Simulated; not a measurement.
# Sc4B8Ru4, a composed functional: a self-consistent calculation at fixed positions

Program: an electronic-structure code (development build), plane waves with its own PAW datasets. The cell is a known structure type with other elements put in, at an estimated volume. It was generated, and needn't be a real material.

## Input

Lengths are in Å, energies in eV and positions fractional. Keys for the starting density, mixing and convergence are left out.

```yaml
crystal:
  lattice:
    - [5.608933, 0.0, 0.0]
    - [0.0, 3.588041, 0.0]
    - [0.0, 0.0, 8.483823]
  atoms:
    - { symbol: Sc, position: [0.2385, 0.25, 0.3181] }
    - { symbol: Sc, position: [0.2615, 0.75, 0.8181] }
    - { symbol: Sc, position: [0.7385, 0.25, 0.1819] }
    - { symbol: Sc, position: [0.7615, 0.75, 0.6819] }
    - { symbol: B, position: [0.2318, 0.25, 0.0282] }
    - { symbol: B, position: [0.2682, 0.75, 0.5282] }
    - { symbol: B, position: [0.7318, 0.25, 0.4718] }
    - { symbol: B, position: [0.7682, 0.75, 0.9718] }
    - { symbol: Ru, position: [0.5832, 0.25, 0.9008] }
    - { symbol: Ru, position: [0.9168, 0.75, 0.4008] }
    - { symbol: Ru, position: [0.0832, 0.25, 0.5992] }
    - { symbol: Ru, position: [0.4168, 0.75, 0.0992] }
    - { symbol: B, position: [0.9573, 0.25, 0.8413] }
    - { symbol: B, position: [0.5427, 0.75, 0.3413] }
    - { symbol: B, position: [0.4573, 0.25, 0.6587] }
    - { symbol: B, position: [0.0427, 0.75, 0.1587] }
kpoints:
  mp_grid: { grid: [3, 5, 2], shift: [0.0, 0.0, 0.0] }
magnetization:
  spin_polarized: false
scf:
  occupations: { method: cold, width: 0.1655 }
  lower_state_search: "off"
hamiltonian:
  pseudopotentials: { kind: paw }
  xc: { exchange: { pbe: 0.67, b88: 0.33 }, correlation: lda }
basis:
  ecutwfc: 420
```

## Result

- Free energy: -33647.8538 eV per cell, -2102.9909 eV per atom (its zero depends on the PAW datasets)
- Energy extrapolated to zero smearing: -33647.8585 eV per cell
- Valence electrons: 132
- k-points at the start of the run: 12
- Spin: not polarised

Electrons near each atom are the smooth valence density's integral over a sphere (radii in Å: Sc 1.40, B 1.15, Ru 1.40). The spheres may overlap, only waves up to 11 Å⁻¹ are summed, and the values aren't ionic charges.

| Atom | Electrons |
|---|---|
| Sc 1 | 10.16 |
| Sc 2 | 10.16 |
| Sc 3 | 10.16 |
| Sc 4 | 10.16 |
| B 5 | 2.97 |
| B 6 | 2.97 |
| B 7 | 2.97 |
| B 8 | 2.97 |
| Ru 9 | 15.96 |
| Ru 10 | 15.96 |
| Ru 11 | 15.96 |
| Ru 12 | 15.96 |
| B 13 | 2.91 |
| B 14 | 2.91 |
| B 15 | 2.91 |
| B 16 | 2.91 |

Long-wave Fourier components of the smooth valence density, as its integral over the cell times exp(-iG·r), in electrons:

| h k l | d, Å | Re | Im |
|---|---|---|---|
| 1 0 1 | 4.679 | -31.7 | 0.00 |
| 1 0 -1 | 4.679 | -31.7 | 0.00 |
| 0 0 2 | 4.242 | -1.51 | 0.00 |
| 1 0 2 | 3.383 | -2.92 | 0.00 |
| 1 0 -2 | 3.383 | 2.92 | 0.00 |
| 0 1 1 | 3.305 | 3.85 | 0.00 |
| 0 1 -1 | 3.305 | -3.85 | 0.00 |
| 1 1 1 | 2.847 | 20.8 | 0.00 |
| 1 1 -1 | 2.847 | 20.8 | 0.00 |
| 1 -1 1 | 2.847 | -20.8 | 0.00 |
| 1 -1 -1 | 2.847 | -20.8 | 0.00 |
| 2 0 0 | 2.804 | -6.39 | 0.00 |
| 2 0 1 | 2.663 | 12.4 | 0.00 |
| 2 0 -1 | 2.663 | -12.4 | 0.00 |

This state isn't known to be the ground state.
